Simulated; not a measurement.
# Ir2K2Br2, a composed functional: a self-consistent calculation at fixed positions

Program: an electronic-structure code (development build), plane waves with its own PAW datasets. The cell is a known structure type with other elements put in, at an estimated volume. It was generated, and needn't be a real material.

## Input

Lengths are in Å, energies in eV and positions fractional. Keys for the starting density, mixing and convergence are left out.

```yaml
crystal:
  lattice:
    - [2.303426, 3.989648, 0.0]
    - [-2.303426, 3.989648, 0.0]
    - [0.0, 0.0, 9.661897]
  atoms:
    - { symbol: Ir, position: [0.3333, 0.3334, 0.25] }
    - { symbol: Ir, position: [0.6666, 0.6667, 0.75] }
    - { symbol: K, position: [0.0, 0.0, 0.0] }
    - { symbol: K, position: [0.0, 0.0, 0.5] }
    - { symbol: Br, position: [0.3333, 0.3334, 0.75] }
    - { symbol: Br, position: [0.6666, 0.6667, 0.25] }
kpoints:
  mp_grid: { grid: [5, 5, 2], shift: [0.0, 0.0, 0.5] }
magnetization:
  spin_polarized: false
scf:
  occupations: { method: methfessel_paxton, width: 0.1856 }
  lower_state_search: "off"
hamiltonian:
  pseudopotentials: { kind: paw }
  xc: { exchange: r2scan, correlation: pbe }
basis:
  ecutwfc: 500
```

## Result

- Free energy: -32560.5756 eV per cell, -5426.7626 eV per atom (its zero depends on the PAW datasets)
- Energy extrapolated to zero smearing: -32560.5728 eV per cell
- Valence electrons: 66
- k-points at the start of the run: 9
- Spin: not polarised

Electrons near each atom are the smooth valence density's integral over a sphere (radii in Å: Ir 1.40, K 1.40, Br 1.40). The spheres may overlap, only waves up to 11 Å⁻¹ are summed, and the values aren't ionic charges.

| Atom | Electrons |
|---|---|
| Ir 1 | 15.74 |
| Ir 2 | 15.74 |
| K 3 | 7.83 |
| K 4 | 7.83 |
| Br 5 | 6.11 |
| Br 6 | 6.11 |

Long-wave Fourier components of the smooth valence density, as its integral over the cell times exp(-iG·r), in electrons:

| h k l | d, Å | Re | Im |
|---|---|---|---|
| 0 0 2 | 4.831 | -23.5 | 0.00 |
| 0 1 0 | 3.990 | -4.38 | 0.01 |
| 1 0 0 | 3.990 | -4.38 | -0.01 |
| 1 1 0 | 3.990 | -4.37 | 0.00 |
| 0 1 1 | 3.688 | -14.1 | 0.00 |
| 0 1 -1 | 3.688 | 14.1 | 0.00 |
| 1 0 1 | 3.688 | -14.1 | 0.00 |
| 1 0 -1 | 3.688 | 14.1 | 0.00 |
| 1 1 1 | 3.688 | 14.1 | 0.00 |
| 1 1 -1 | 3.688 | -14.1 | 0.00 |
| 0 1 2 | 3.076 | 23.5 | 0.00 |
| 0 1 -2 | 3.076 | 23.5 | 0.00 |
| 1 0 2 | 3.076 | 23.5 | 0.00 |
| 1 0 -2 | 3.076 | 23.5 | 0.00 |

This state isn't known to be the ground state.
